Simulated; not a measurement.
# Er4Se8B, PBE: a self-consistent calculation at fixed positions

Program: an electronic-structure code (development build), plane waves with its own PAW datasets. The cell is a known structure type with other elements put in, then strained and with its atoms displaced. It was generated, and needn't be a real material.

## Input

Lengths are in Å, energies in eV and positions fractional. Keys for the starting density, mixing and convergence are left out.

```yaml
crystal:
  lattice:
    - [-0.083385, 5.359887, 5.429001]
    - [5.252025, 0.004015, 5.3416]
    - [5.262833, 5.283294, -0.006792]
  atoms:
    - { symbol: Er, position: [0.390277, 0.402832, 0.397325] }
    - { symbol: Er, position: [0.80536, 0.3974, 0.399753] }
    - { symbol: Er, position: [0.396192, 0.405395, 0.802413] }
    - { symbol: Er, position: [0.395262, 0.811276, 0.395689] }
    - { symbol: Se, position: [0.636792, 0.632325, 0.644868] }
    - { symbol: Se, position: [0.096404, 0.644214, 0.631695] }
    - { symbol: Se, position: [0.63016, 0.626012, 0.100937] }
    - { symbol: Se, position: [0.633892, 0.09876, 0.636431] }
    - { symbol: Se, position: [0.135062, 0.13367, 0.142505] }
    - { symbol: Se, position: [0.593276, 0.134925, 0.137134] }
    - { symbol: Se, position: [0.131806, 0.138791, 0.599116] }
    - { symbol: Se, position: [0.132999, 0.599565, 0.140503] }
    - { symbol: B, position: [0.995501, 0.007823, 0.993028] }
kpoints:
  mp_grid: { grid: [3, 3, 3], shift: [0.5, 0.5, 0.0] }
magnetization:
  spin_polarized: false
scf:
  occupations: { method: fermi_dirac }
  lower_state_search: "off"
hamiltonian:
  pseudopotentials: { kind: paw }
  xc: pbe
basis:
  ecutwfc: 420
```

## Result

- Free energy: -92259.8717 eV per cell, -7096.9132 eV per atom (its zero depends on the PAW datasets)
- Energy extrapolated to zero smearing: -92258.8918 eV per cell
- Valence electrons: 219
- k-points at the start of the run: 14
- Spin: not polarised

Electrons near each atom are the smooth valence density's integral over a sphere (radii in Å: Er 1.40, Se 1.40, B 1.15). The spheres may overlap, only waves up to 11 Å⁻¹ are summed, and the values aren't ionic charges.

| Atom | Electrons |
|---|---|
| Er 1 | 20.35 |
| Er 2 | 20.32 |
| Er 3 | 20.33 |
| Er 4 | 20.32 |
| Se 5 | 15.15 |
| Se 6 | 15.21 |
| Se 7 | 15.22 |
| Se 8 | 15.20 |
| Se 9 | 14.95 |
| Se 10 | 14.95 |
| Se 11 | 14.97 |
| Se 12 | 14.95 |
| B 13 | 2.05 |

Long-wave Fourier components of the smooth valence density, as its integral over the cell times exp(-iG·r), in electrons:

| h k l | d, Å | Re | Im |
|---|---|---|---|
| 1 0 0 | 6.256 | -37.2 | -17.9 |
| 0 0 1 | 6.137 | -38.7 | -17.0 |
| 1 1 1 | 6.127 | -36.4 | 16.2 |
| 0 1 0 | 6.122 | -38.3 | -16.0 |
| 1 1 0 | 5.388 | 12.5 | -0.18 |
| 1 0 1 | 5.319 | 6.70 | 1.03 |
| 0 1 1 | 5.298 | 9.44 | 0.02 |
| 2 1 1 | 3.813 | 8.11 | 1.33 |
| 1 0 -1 | 3.811 | 8.39 | 1.38 |
| 1 -1 0 | 3.779 | 7.92 | -0.15 |
| 0 1 -1 | 3.757 | 8.32 | 0.92 |
| 1 2 1 | 3.745 | 7.91 | 1.33 |
| 1 1 2 | 3.729 | 8.82 | 0.54 |
| 2 1 0 | 3.273 | 15.7 | -19.7 |

This state isn't known to be the ground state.
